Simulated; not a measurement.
# ZrRb2Cl6, PBE: a self-consistent calculation at fixed positions

Program: an electronic-structure code (development build), plane waves with its own PAW datasets. The cell is strained, with displaced atoms. It was generated, and needn't be a real material.

## Input

Lengths are in Å, energies in eV and positions fractional. Keys for the starting density, mixing and convergence are left out.

```yaml
crystal:
  lattice:
    - [0.002509, 5.10143, 5.106813]
    - [5.082318, 0.011647, 5.097674]
    - [5.088808, 5.098781, 0.005157]
  atoms:
    - { symbol: Zr, position: [0.006615, 0.017132, 0.972359] }
    - { symbol: Rb, position: [0.241435, 0.262567, 0.238148] }
    - { symbol: Rb, position: [0.721041, 0.783796, 0.740263] }
    - { symbol: Cl, position: [0.7291, 0.240466, 0.256388] }
    - { symbol: Cl, position: [0.249497, 0.744827, 0.231874] }
    - { symbol: Cl, position: [0.24698, 0.761872, 0.735393] }
    - { symbol: Cl, position: [0.760516, 0.238771, 0.75833] }
    - { symbol: Cl, position: [0.218323, 0.239101, 0.783595] }
    - { symbol: Cl, position: [0.778354, 0.749724, 0.225374] }
kpoints:
  mp_grid: { grid: [3, 3, 3], shift: [0.0, 0.5, 0.5] }
magnetization:
  spin_polarized: false
scf:
  occupations: { method: fermi_dirac }
  lower_state_search: "off"
hamiltonian:
  pseudopotentials: { kind: paw }
  xc: pbe
basis:
  ecutwfc: 420
```

## Result

- Free energy: -17212.7519 eV per cell, -1912.5280 eV per atom (its zero depends on the PAW datasets)
- Energy extrapolated to zero smearing: -17212.7519 eV per cell
- Valence electrons: 72
- k-points at the start of the run: 14
- Spin: not polarised

Electrons near each atom are the smooth valence density's integral over a sphere (radii in Å: Zr 1.40, Rb 1.40, Cl 1.28). The spheres may overlap, only waves up to 11 Å⁻¹ are summed, and the values aren't ionic charges.

| Atom | Electrons |
|---|---|
| Zr 1 | 10.14 |
| Rb 2 | 7.44 |
| Rb 3 | 7.44 |
| Cl 4 | 6.22 |
| Cl 5 | 6.23 |
| Cl 6 | 6.23 |
| Cl 7 | 6.28 |
| Cl 8 | 6.35 |
| Cl 9 | 6.24 |

Long-wave Fourier components of the smooth valence density, as the integral over the cell of the density times exp(-iG·r), in electrons:

| h k l | d, Å | Re | Im |
|---|---|---|---|
| 1 1 1 | 5.888 | 11.7 | 0.39 |
| 1 0 0 | 5.884 | 10.5 | -0.46 |
| 0 0 1 | 5.880 | 11.8 | 1.37 |
| 0 1 0 | 5.870 | 11.7 | -0.96 |
| 1 1 0 | 5.100 | 7.14 | -0.47 |
| 1 0 1 | 5.094 | 7.18 | -0.30 |
| 0 1 1 | 5.084 | 6.78 | 2.42 |
| 2 1 1 | 3.609 | 8.37 | 2.54 |
| 1 0 -1 | 3.602 | 8.81 | -2.30 |
| 1 1 2 | 3.602 | 8.29 | 0.66 |
| 1 2 1 | 3.599 | 8.30 | -2.00 |
| 0 1 -1 | 3.599 | 8.03 | -5.14 |
| 1 -1 0 | 3.595 | 7.82 | 2.89 |
| 2 1 0 | 3.077 | 2.49 | -1.49 |

This state isn't known to be the ground state.
